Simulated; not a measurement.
# Pt4As8, revPBE: a self-consistent calculation at fixed positions

Program: an electronic-structure code (development build), plane waves with its own PAW datasets. The cell matches entry 5910121 of the Crystallography Open Database, at 1.044 times its volume per atom.

## Input

Lengths are in Å, energies in eV and positions fractional. Keys for the starting density, mixing and convergence are left out.

```yaml
crystal:
  lattice:
    - [6.03617916, 0.0, 0.0]
    - [0.0, 6.03617916, 0.0]
    - [0.0, 0.0, 6.03617916]
  atoms:
    - { symbol: Pt, position: [0.0, 0.0, 0.0] }
    - { symbol: Pt, position: [0.5, 0.0, 0.5] }
    - { symbol: Pt, position: [0.5, 0.5, 0.0] }
    - { symbol: Pt, position: [0.0, 0.5, 0.5] }
    - { symbol: As, position: [0.384, 0.384, 0.384] }
    - { symbol: As, position: [0.116, 0.616, 0.884] }
    - { symbol: As, position: [0.884, 0.116, 0.616] }
    - { symbol: As, position: [0.616, 0.884, 0.116] }
    - { symbol: As, position: [0.616, 0.616, 0.616] }
    - { symbol: As, position: [0.884, 0.384, 0.116] }
    - { symbol: As, position: [0.116, 0.884, 0.384] }
    - { symbol: As, position: [0.384, 0.116, 0.884] }
kpoints:
  mp_grid: { grid: [3, 3, 3], shift: [0.0, 0.0, 0.0] }
magnetization:
  spin_polarized: false
scf:
  occupations: { method: fermi_dirac }
  lower_state_search: "off"
hamiltonian:
  pseudopotentials: { kind: paw }
  xc: revpbe
basis:
  ecutwfc: 420
```

## Result

- Free energy: -89019.5632 eV per cell, -7418.2969 eV per atom (its zero depends on the PAW datasets)
- Energy extrapolated to zero smearing: -89019.5451 eV per cell
- Valence electrons: 192
- k-points at the start of the run: 4
- Spin: not polarised

Electrons near each atom are the smooth valence density's integral over a sphere (radii in Å: Pt 1.40, As 1.40). The spheres may overlap, only waves up to 11 Å⁻¹ are summed, and the values aren't ionic charges.

| Atom | Electrons |
|---|---|
| Pt 1 | 17.21 |
| Pt 2 | 17.21 |
| Pt 3 | 17.21 |
| Pt 4 | 17.21 |
| As 5 | 14.23 |
| As 6 | 14.23 |
| As 7 | 14.23 |
| As 8 | 14.23 |
| As 9 | 14.23 |
| As 10 | 14.23 |
| As 11 | 14.23 |
| As 12 | 14.23 |

Long-wave Fourier components of the smooth valence density, as its integral over the cell times exp(-iG·r), in electrons:

| h k l | d, Å | Re | Im |
|---|---|---|---|
| 1 1 1 | 3.485 | 12.6 | 0.00 |
| 1 1 -1 | 3.485 | 12.6 | 0.00 |
| 1 -1 1 | 3.485 | 12.6 | 0.00 |
| 1 -1 -1 | 3.485 | 12.6 | 0.00 |
| 0 0 2 | 3.018 | 52.7 | 0.00 |
| 0 2 0 | 3.018 | 52.7 | 0.00 |
| 2 0 0 | 3.018 | 52.7 | 0.00 |
| 0 2 1 | 2.700 | 49.2 | 0.00 |
| 0 2 -1 | 2.700 | -49.2 | 0.00 |
| 1 0 2 | 2.700 | 49.2 | 0.00 |
| 1 0 -2 | 2.700 | -49.2 | 0.00 |
| 2 1 0 | 2.700 | 49.2 | 0.00 |
| 2 -1 0 | 2.700 | -49.2 | 0.00 |
| 1 1 2 | 2.464 | -34.2 | 0.00 |

This state isn't known to be the ground state.
